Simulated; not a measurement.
# O2HgCs2, LC-ωPBE: a self-consistent calculation at fixed positions

Program: an electronic-structure code (development build), plane waves with its own PAW datasets. The cell is strained, with displaced atoms. It was generated, and needn't be a real material.

## Input

Lengths are in Å, energies in eV and positions fractional. Keys for the starting density, mixing and convergence are left out.

```yaml
crystal:
  lattice:
    - [-0.049693, 4.357721, 0.001909]
    - [4.298237, -0.049693, -0.0253]
    - [2.166467, 2.15083, -7.451577]
  atoms:
    - { symbol: O, position: [0.141217, 0.124548, 0.738043] }
    - { symbol: O, position: [0.863539, 0.878417, 0.270811] }
    - { symbol: Hg, position: [0.958536, 0.992137, 0.994363] }
    - { symbol: Cs, position: [0.340711, 0.332366, 0.321471] }
    - { symbol: Cs, position: [0.644413, 0.660787, 0.685641] }
kpoints:
  mp_grid: { grid: [3, 3, 1], shift: [0, 0, 0] }
magnetization:
  spin_polarized: false
scf:
  occupations: { method: fermi_dirac }
hamiltonian:
  pseudopotentials: { kind: paw }
  xc: lc_wpbe
basis:
  ecutwfc: 420
```

## Result

The hybrid ran on the mesh above. Its free energy and density were then corrected to a 4×5×3 mesh, by adding the change that a PBE run showed between the two meshes.

- Free energy: -26276.8543 eV per cell, -5255.3709 eV per atom (its zero depends on the PAW datasets)
- Valence electrons: 50
- k-points at the start of the run: 5
- Spin: not polarised

Electrons near each atom are the smooth valence density's integral over a sphere (radii in Å: O 0.95, Hg 1.40, Cs 1.40). The spheres may overlap, only waves up to 11 Å⁻¹ are summed, and the values aren't ionic charges.

| Atom | Electrons |
|---|---|
| O 1 | 5.64 |
| O 2 | 5.56 |
| Hg 3 | 18.84 |
| Cs 4 | 6.71 |
| Cs 5 | 6.71 |

Long-wave Fourier components of the smooth valence density, as the integral over the cell of the density times exp(-iG·r), in electrons:

| h k l | d, Å | Re | Im |
|---|---|---|---|
| 0 0 1 | 7.439 | 10.9 | 0.77 |
| 1 0 0 | 4.182 | 16.1 | 3.61 |
| 1 0 1 | 4.181 | 17.3 | 4.05 |
| 0 1 1 | 4.141 | 16.4 | 1.05 |
| 0 1 0 | 4.116 | 18.0 | 0.59 |
| 0 0 2 | 3.720 | -1.65 | 1.84 |
| 1 0 -1 | 3.274 | 11.9 | 3.37 |
| 1 0 2 | 3.272 | 12.0 | 4.87 |
| 0 1 2 | 3.266 | 12.0 | 1.95 |
| 0 1 -1 | 3.229 | 12.7 | 0.36 |
| 1 -1 0 | 3.095 | 28.1 | 2.80 |
| 1 1 1 | 3.025 | 27.0 | 4.07 |
| 1 -1 -1 | 2.867 | 8.12 | 1.95 |
| 1 -1 1 | 2.849 | 8.89 | 2.91 |

This state isn't known to be the ground state.
